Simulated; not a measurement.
# O6Tl6F2C2, r2SCAN: a self-consistent calculation at fixed positions

Program: an electronic-structure code (development build), plane waves with its own PAW datasets. The cell matches entry 2106817 of the Crystallography Open Database, at 1.013 times its volume per atom.

## Input

Lengths are in Å, energies in eV and positions fractional. Keys for the starting density, mixing and convergence are left out.

```yaml
crystal:
  lattice:
    - [3.823415, 6.443155, 0.0]
    - [-3.719957, 6.443155, 0.0]
    - [0.0, 0.0, 6.095969]
  atoms:
    - { symbol: O, position: [0.6764, 0.5051, 0.25] }
    - { symbol: O, position: [0.3236, 0.4949, 0.75] }
    - { symbol: O, position: [0.8114, 0.1746, 0.25] }
    - { symbol: O, position: [0.1886, 0.8254, 0.75] }
    - { symbol: O, position: [0.0142, 0.3028, 0.25] }
    - { symbol: O, position: [0.9858, 0.6972, 0.75] }
    - { symbol: Tl, position: [0.25, 0.908, 0.25] }
    - { symbol: Tl, position: [0.75, 0.092, 0.75] }
    - { symbol: Tl, position: [0.8417, 0.7471, 0.25] }
    - { symbol: Tl, position: [0.1583, 0.2529, 0.75] }
    - { symbol: F, position: [0.5, 0.0, 0.0] }
    - { symbol: F, position: [0.5, 0.0, 0.5] }
    - { symbol: C, position: [0.8303, 0.3271, 0.25] }
    - { symbol: C, position: [0.1697, 0.6729, 0.75] }
    - { symbol: Tl, position: [0.4074, 0.3437, 0.25] }
    - { symbol: Tl, position: [0.5926, 0.6563, 0.75] }
kpoints:
  mp_grid: { grid: [3, 3, 3], shift: [0.0, 0.5, 0.5] }
magnetization:
  spin_polarized: false
scf:
  occupations: { method: fermi_dirac, width: 0.0233 }
  lower_state_search: "off"
hamiltonian:
  pseudopotentials: { kind: paw }
  xc: r2scan
basis:
  ecutwfc: 500
```

## Result

- Free energy: -74286.1125 eV per cell, -4642.8820 eV per atom (its zero depends on the PAW datasets)
- Energy extrapolated to zero smearing: -74286.1125 eV per cell
- Valence electrons: 136
- k-points at the start of the run: 10
- Spin: not polarised

Electrons near each atom are the smooth valence density's integral over a sphere (radii in Å: O 0.95, Tl 1.40, F 0.96, C 1.06). The spheres may overlap, only waves up to 11 Å⁻¹ are summed, and the values aren't ionic charges.

| Atom | Electrons |
|---|---|
| O 1 | 5.99 |
| O 2 | 5.99 |
| O 3 | 6.08 |
| O 4 | 6.08 |
| O 5 | 5.93 |
| O 6 | 5.93 |
| Tl 7 | 11.13 |
| Tl 8 | 11.13 |
| Tl 9 | 11.13 |
| Tl 10 | 11.13 |
| F 11 | 6.67 |
| F 12 | 6.67 |
| C 13 | 6.37 |
| C 14 | 6.37 |
| Tl 15 | 11.13 |
| Tl 16 | 11.13 |

Long-wave Fourier components of the smooth valence density, as its integral over the cell times exp(-iG·r), in electrons:

| h k l | d, Å | Re | Im |
|---|---|---|---|
| 1 0 0 | 6.533 | -6.04 | 0.00 |
| 0 1 0 | 6.487 | 6.20 | 0.00 |
| 1 1 0 | 6.443 | -4.83 | 0.00 |
| 1 0 1 | 4.457 | 9.95 | 0.00 |
| 1 0 -1 | 4.457 | -9.95 | 0.00 |
| 0 1 1 | 4.442 | -10.7 | 0.00 |
| 0 1 -1 | 4.442 | 10.7 | 0.00 |
| 1 1 1 | 4.428 | -10.1 | 0.00 |
| 1 1 -1 | 4.428 | 10.1 | 0.00 |
| 1 -1 0 | 3.772 | -0.94 | 0.00 |
| 2 1 0 | 3.746 | 1.11 | 0.00 |
| 1 2 0 | 3.720 | -2.24 | 0.00 |
| 2 0 0 | 3.266 | -9.03 | 0.00 |
| 0 2 0 | 3.244 | -9.03 | 0.00 |

This state isn't known to be the ground state.
